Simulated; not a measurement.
# SnSe4Ag2Hg, PBE: a self-consistent calculation at fixed positions

Program: an electronic-structure code (development build), plane waves with its own PAW datasets. The cell is a known structure type with other elements put in, then strained and with its atoms displaced. It was generated, and needn't be a real material.

## Input

Lengths are in Å, energies in eV and positions fractional. Keys for the starting density, mixing and convergence are left out.

```yaml
crystal:
  lattice:
    - [-0.025593, 6.039191, -0.007311]
    - [6.001405, -0.025593, -0.055367]
    - [3.042134, 3.01396, -5.988601]
  atoms:
    - { symbol: Sn, position: [0.510647, 0.518807, 0.96741] }
    - { symbol: Se, position: [0.418019, 0.408233, 0.731627] }
    - { symbol: Se, position: [0.593532, 0.081212, 0.30388] }
    - { symbol: Se, position: [0.854165, 0.877787, 0.759249] }
    - { symbol: Se, position: [0.13183, 0.574821, 0.272586] }
    - { symbol: Ag, position: [0.73425, 0.245561, 0.520399] }
    - { symbol: Ag, position: [0.306666, 0.756027, 0.517931] }
    - { symbol: Hg, position: [0.018373, 0.984776, 0.029809] }
kpoints:
  mp_grid: { grid: [4, 4, 3], shift: [0.5, 0.5, 0.5] }
magnetization:
  spin_polarized: false
scf:
  occupations: { method: fermi_dirac, width: 0.0169 }
  lower_state_search: "off"
hamiltonian:
  pseudopotentials: { kind: paw }
  xc: pbe
basis:
  ecutwfc: 420
```

## Result

- Free energy: -56894.4394 eV per cell, -7111.8049 eV per atom (its zero depends on the PAW datasets)
- Energy extrapolated to zero smearing: -56894.4394 eV per cell
- Valence electrons: 136
- k-points at the start of the run: 24
- Spin: not polarised

Electrons near each atom are the smooth valence density's integral over a sphere (radii in Å: Sn 1.40, Se 1.40, Ag 1.40, Hg 1.40). The spheres may overlap, only waves up to 11 Å⁻¹ are summed, and the values aren't ionic charges.

| Atom | Electrons |
|---|---|
| Sn 1 | 12.37 |
| Se 2 | 15.36 |
| Se 3 | 15.37 |
| Se 4 | 15.09 |
| Se 5 | 15.03 |
| Ag 6 | 18.26 |
| Ag 7 | 18.48 |
| Hg 8 | 18.49 |

Long-wave Fourier components of the smooth valence density, as its integral over the cell times exp(-iG·r), in electrons:

| h k l | d, Å | Re | Im |
|---|---|---|---|
| 0 0 1 | 5.957 | -12.5 | 3.93 |
| 0 1 1 | 5.399 | 2.09 | -0.35 |
| 1 0 1 | 5.392 | 9.23 | -10.0 |
| 1 0 0 | 5.381 | -7.68 | 1.48 |
| 0 1 0 | 5.320 | 4.82 | 4.53 |
| 1 -1 0 | 4.275 | -3.72 | 7.66 |
| 1 1 1 | 4.239 | -2.68 | 11.7 |
| 1 -1 -1 | 3.492 | 51.0 | -48.2 |
| 1 1 2 | 3.478 | 41.2 | -60.0 |
| 1 -1 1 | 3.455 | 56.6 | 35.1 |
| 1 1 0 | 3.430 | 44.5 | 38.5 |
| 0 1 2 | 3.340 | 8.04 | -2.23 |
| 1 0 2 | 3.322 | -2.78 | -8.32 |
| 1 0 -1 | 3.314 | 20.9 | 5.13 |

This state isn't known to be the ground state.
